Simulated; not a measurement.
# LiCl, r2SCAN: a self-consistent calculation at fixed positions

Program: an electronic-structure code (development build), plane waves with its own PAW datasets. The cell is a known structure type with other elements put in, at an estimated volume, with no exact symmetry. It was generated, and needn't be a real material.

## Input

Lengths are in Å, energies in eV and positions fractional. Keys for the starting density, mixing and convergence are left out.

```yaml
crystal:
  lattice:
    - [0.00467026, 2.44316397, 2.40315691]
    - [2.44336146, 0.01270291, 2.39512326]
    - [2.45763724, 2.4494071, -0.00157388]
  atoms:
    - { symbol: Li, position: [0.995762, 0.988107, 0.020472] }
    - { symbol: Cl, position: [0.472891, 0.512728, 0.475275] }
kpoints:
  mp_grid: { grid: [6, 6, 6], shift: [0.0, 0.5, 0.5] }
magnetization:
  spin_polarized: false
scf:
  occupations: { method: fermi_dirac }
  lower_state_search: "off"
hamiltonian:
  pseudopotentials: { kind: paw }
  xc: r2scan
basis:
  ecutwfc: 500
```

## Result

- Free energy: -1292.6680 eV per cell, -646.3340 eV per atom (its zero depends on the PAW datasets)
- Energy extrapolated to zero smearing: -1292.6680 eV per cell
- Valence electrons: 10
- k-points at the start of the run: 108
- Spin: not polarised

Electrons near each atom are the smooth valence density's integral over a sphere (radii in Å: Li 1.40, Cl 1.28). The spheres may overlap, only waves up to 11 Å⁻¹ are summed, and the values aren't ionic charges.

| Atom | Electrons |
|---|---|
| Li 1 | 3.03 |
| Cl 2 | 6.36 |

Long-wave Fourier components of the smooth valence density, as its integral over the cell times exp(-iG·r), in electrons:

| h k l | d, Å | Re | Im |
|---|---|---|---|
| 0 0 1 | 2.813 | -1.43 | -0.75 |
| 1 1 1 | 2.811 | -1.35 | -0.85 |
| 1 0 0 | 2.804 | -1.39 | -0.51 |
| 0 1 0 | 2.791 | -1.41 | 0.40 |
| 0 1 1 | 2.448 | 4.12 | 0.10 |
| 1 0 1 | 2.440 | 3.97 | 0.61 |
| 1 1 0 | 2.400 | 3.98 | 0.38 |
| 1 1 2 | 1.735 | 2.02 | 0.07 |
| 1 -1 0 | 1.722 | 2.03 | 0.11 |
| 1 0 -1 | 1.717 | 2.02 | 0.22 |
| 2 1 1 | 1.713 | 1.97 | 0.27 |
| 1 2 1 | 1.710 | 2.01 | 0.17 |
| 0 1 -1 | 1.709 | 1.96 | 0.12 |
| 0 1 2 | 1.478 | 1.04 | -0.27 |

This state isn't known to be the ground state.
